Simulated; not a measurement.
# Pb2F2Cl2, a composed functional: a self-consistent calculation at fixed positions

Program: an electronic-structure code (development build), plane waves with its own PAW datasets. The cell is strained, with displaced atoms. It was generated, and needn't be a real material.

## Input

Lengths are in Å, energies in eV and positions fractional. Keys for the starting density, mixing and convergence are left out.

```yaml
crystal:
  lattice:
    - [3.882527, 0.095983, 0.142297]
    - [0.095983, 4.008362, 0.03257]
    - [0.250846, 0.057415, 7.086552]
  atoms:
    - { symbol: Pb, position: [0.99725, 0.49979, 0.209435] }
    - { symbol: Pb, position: [0.492205, 0.999641, 0.791251] }
    - { symbol: F, position: [0.999739, 0.502425, 0.651496] }
    - { symbol: F, position: [0.508384, 0.007725, 0.347066] }
    - { symbol: Cl, position: [0.995553, 0.01176, 0.00858] }
    - { symbol: Cl, position: [0.502422, 0.505962, 0.005664] }
kpoints:
  mp_grid: { grid: [5, 5, 3], shift: [0.5, 0.0, 0.0] }
magnetization:
  spin_polarized: false
scf:
  occupations: { method: fermi_dirac }
  lower_state_search: "off"
hamiltonian:
  pseudopotentials: { kind: paw }
  xc: { exchange: { pbe: 0.15, rpw86: 0.85 }, correlation: lda }
basis:
  ecutwfc: 420
```

## Result

- Free energy: -28015.3525 eV per cell, -4669.2254 eV per atom (its zero depends on the PAW datasets)
- Energy extrapolated to zero smearing: -28015.3525 eV per cell
- Valence electrons: 56
- k-points at the start of the run: 38
- Spin: not polarised

Electrons near each atom are the smooth valence density's integral over a sphere (radii in Å: Pb 1.40, F 0.96, Cl 1.28). The spheres may overlap, only waves up to 11 Å⁻¹ are summed, and the values aren't ionic charges.

| Atom | Electrons |
|---|---|
| Pb 1 | 12.15 |
| Pb 2 | 12.06 |
| F 3 | 6.64 |
| F 4 | 6.65 |
| Cl 5 | 6.71 |
| Cl 6 | 6.72 |

Long-wave Fourier components of the smooth valence density, as its integral over the cell times exp(-iG·r), in electrons:

| h k l | d, Å | Re | Im |
|---|---|---|---|
| 0 0 1 | 7.072 | 10.4 | -0.62 |
| 0 1 0 | 4.005 | -0.03 | -0.37 |
| 1 0 0 | 3.872 | 0.02 | 0.26 |
| 0 0 2 | 3.536 | -10.4 | -0.72 |
| 0 1 1 | 3.505 | -0.27 | 6.70 |
| 1 0 1 | 3.503 | 0.71 | -6.96 |
| 0 1 -1 | 3.465 | 0.41 | -6.66 |
| 1 0 -1 | 3.298 | -0.85 | 6.22 |
| 1 1 0 | 2.853 | -18.3 | -0.20 |
| 1 -1 0 | 2.719 | -17.7 | -0.11 |
| 1 0 2 | 2.709 | 0.01 | -16.4 |
| 1 1 1 | 2.704 | 9.35 | -1.02 |
| 0 1 2 | 2.669 | 0.23 | 16.1 |
| 0 1 -2 | 2.633 | -0.34 | -16.0 |

This state isn't known to be the ground state.
